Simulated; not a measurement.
# Hg2Mo2O8, r2SCAN: a self-consistent calculation at fixed positions

Program: an electronic-structure code (development build), plane waves with its own PAW datasets. The cell is a known structure type with other elements put in, then strained and with its atoms displaced. It was generated, and needn't be a real material.

## Input

Lengths are in Å, energies in eV and positions fractional. Keys for the starting density, mixing and convergence are left out.

```yaml
crystal:
  lattice:
    - [0.022546, 5.319632, 0.007411]
    - [5.145187, 0.022546, -0.032481]
    - [2.620051, 2.662833, -5.996861]
  atoms:
    - { symbol: Hg, position: [0.627997, 0.875431, 0.245171] }
    - { symbol: Hg, position: [0.37592, 0.125744, 0.74215] }
    - { symbol: Mo, position: [0.871084, 0.628729, 0.750341] }
    - { symbol: Mo, position: [0.123313, 0.37464, 0.25457] }
    - { symbol: O, position: [0.662309, 0.318297, 0.90639] }
    - { symbol: O, position: [0.80588, 0.435539, 0.411635] }
    - { symbol: O, position: [0.935171, 0.783431, 0.903856] }
    - { symbol: O, position: [0.283121, 0.155701, 0.410457] }
    - { symbol: O, position: [0.348035, 0.698013, 0.087143] }
    - { symbol: O, position: [0.203098, 0.567659, 0.587161] }
    - { symbol: O, position: [0.066866, 0.228965, 0.083049] }
    - { symbol: O, position: [0.718841, 0.849644, 0.581951] }
kpoints:
  mp_grid: { grid: [4, 4, 3], shift: [0.0, 0.5, 0.5] }
magnetization:
  spin_polarized: false
scf:
  occupations: { method: fermi_dirac }
  lower_state_search: "off"
hamiltonian:
  pseudopotentials: { kind: paw }
  xc: r2scan
basis:
  ecutwfc: 500
```

## Result

- Free energy: -42136.3418 eV per cell, -3511.3618 eV per atom (its zero depends on the PAW datasets)
- Energy extrapolated to zero smearing: -42136.3418 eV per cell
- Valence electrons: 116
- k-points at the start of the run: 24
- Spin: not polarised

Electrons near each atom are the smooth valence density's integral over a sphere (radii in Å: Hg 1.40, Mo 1.40, O 0.95). The spheres may overlap, only waves up to 11 Å⁻¹ are summed, and the values aren't ionic charges.

| Atom | Electrons |
|---|---|
| Hg 1 | 18.19 |
| Hg 2 | 18.20 |
| Mo 3 | 14.94 |
| Mo 4 | 14.70 |
| O 5 | 5.86 |
| O 6 | 5.78 |
| O 7 | 5.83 |
| O 8 | 5.80 |
| O 9 | 5.76 |
| O 10 | 5.71 |
| O 11 | 5.75 |
| O 12 | 5.77 |

Long-wave Fourier components of the smooth valence density, as its integral over the cell times exp(-iG·r), in electrons:

| h k l | d, Å | Re | Im |
|---|---|---|---|
| 0 0 1 | 5.984 | -0.90 | 0.32 |
| 1 0 0 | 4.866 | -2.84 | 0.55 |
| 1 0 1 | 4.856 | 3.24 | 0.81 |
| 0 1 1 | 4.748 | 2.10 | 0.99 |
| 0 1 0 | 4.705 | 2.40 | 0.22 |
| 1 1 1 | 3.714 | 0.32 | -0.24 |
| 1 -1 0 | 3.682 | 0.52 | 0.30 |
| 1 0 -1 | 3.196 | 0.97 | 0.94 |
| 1 0 2 | 3.187 | -1.22 | 1.73 |
| 0 1 2 | 3.172 | 0.19 | -2.00 |
| 1 1 2 | 3.166 | 42.5 | 0.57 |
| 1 -1 -1 | 3.151 | -43.0 | 0.40 |
| 1 1 0 | 3.146 | -42.3 | -0.19 |
| 0 1 -1 | 3.134 | 0.12 | 0.80 |

This state isn't known to be the ground state.
